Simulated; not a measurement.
# Pd4Sm4Al2, PBE: a self-consistent calculation at fixed positions

Program: an electronic-structure code (development build), plane waves with its own PAW datasets. The cell is a known structure type with other elements put in, at an estimated volume. It was generated, and needn't be a real material.

## Input

Lengths are in Å, energies in eV and positions fractional. Keys for the starting density, mixing and convergence are left out.

```yaml
crystal:
  lattice:
    - [7.39102657, 0.0, 0.0]
    - [0.0, 7.39102657, 0.0]
    - [0.0, 0.0, 3.55731762]
  atoms:
    - { symbol: Pd, position: [0.3745, 0.8745, 0.0], spin: 1.0 }
    - { symbol: Pd, position: [0.1255, 0.3745, 0.0], spin: 1.0 }
    - { symbol: Pd, position: [0.6255, 0.1255, 0.0], spin: 1.0 }
    - { symbol: Pd, position: [0.8745, 0.6255, 0.0], spin: 1.0 }
    - { symbol: Sm, position: [0.176, 0.676, 0.5], spin: 5.0 }
    - { symbol: Sm, position: [0.324, 0.176, 0.5], spin: 5.0 }
    - { symbol: Sm, position: [0.824, 0.324, 0.5], spin: 5.0 }
    - { symbol: Sm, position: [0.676, 0.824, 0.5], spin: 5.0 }
    - { symbol: Al, position: [0.0, 0.0, 0.0], spin: 0.0 }
    - { symbol: Al, position: [0.5, 0.5, 0.0], spin: 0.0 }
kpoints:
  mp_grid: { grid: [3, 3, 5], shift: [0.0, 0.0, 0.0] }
magnetization:
  spin_polarized: true
scf:
  occupations: { method: fermi_dirac }
hamiltonian:
  pseudopotentials: { kind: paw }
  xc: pbe
basis:
  ecutwfc: 420
```

## Result

- Free energy: -61949.4578 eV per cell, -6194.9458 eV per atom (its zero depends on the PAW datasets)
- Energy extrapolated to zero smearing: -61948.9863 eV per cell
- Valence electrons: 142
- k-points at the start of the run: 9
- Spin: collinear
- Total spin moment of the cell: about 22.7 μB

Electrons near each atom are the smooth valence density's integral over a sphere (radii in Å: Pd 1.40, Sm 1.40, Al 1.40). The spheres may overlap, only waves up to 11 Å⁻¹ are summed, and the values aren't ionic charges. The spin moments are the program's own, from other spheres that don't overlap.

| Atom | Electrons | Spin moment, μB |
|---|---|---|
| Pd 1 | 17.57 | -0.04 |
| Pd 2 | 17.57 | -0.04 |
| Pd 3 | 17.57 | -0.04 |
| Pd 4 | 17.57 | -0.04 |
| Sm 5 | 13.99 | 5.40 |
| Sm 6 | 13.99 | 5.40 |
| Sm 7 | 13.99 | 5.40 |
| Sm 8 | 13.99 | 5.40 |
| Al 9 | 1.99 | 0.01 |
| Al 10 | 1.99 | 0.01 |

Long-wave Fourier components of the smooth valence density, as its integral over the cell times exp(-iG·r), in electrons:

| h k l | d, Å | Re | Im |
|---|---|---|---|
| 1 1 0 | 5.226 | -37.3 | 0.00 |
| 1 -1 0 | 5.226 | -37.3 | 0.00 |
| 0 2 0 | 3.696 | -23.3 | 0.00 |
| 2 0 0 | 3.696 | -23.3 | 0.00 |
| 0 0 1 | 3.557 | 14.0 | 0.00 |
| 1 2 0 | 3.305 | 8.21 | 0.00 |
| 1 -2 0 | 3.305 | -8.21 | 0.00 |
| 2 1 0 | 3.305 | -8.21 | 0.00 |
| 2 -1 0 | 3.305 | 8.21 | 0.00 |
| 1 1 1 | 2.941 | -15.0 | 0.00 |
| 1 1 -1 | 2.941 | -15.0 | 0.00 |
| 1 -1 1 | 2.941 | -15.0 | 0.00 |
| 1 -1 -1 | 2.941 | -15.0 | 0.00 |
| 2 2 0 | 2.613 | 11.2 | 0.00 |

This state isn't known to be the ground state. An open f shell has many self-consistent states, and a run often ends in a higher one.
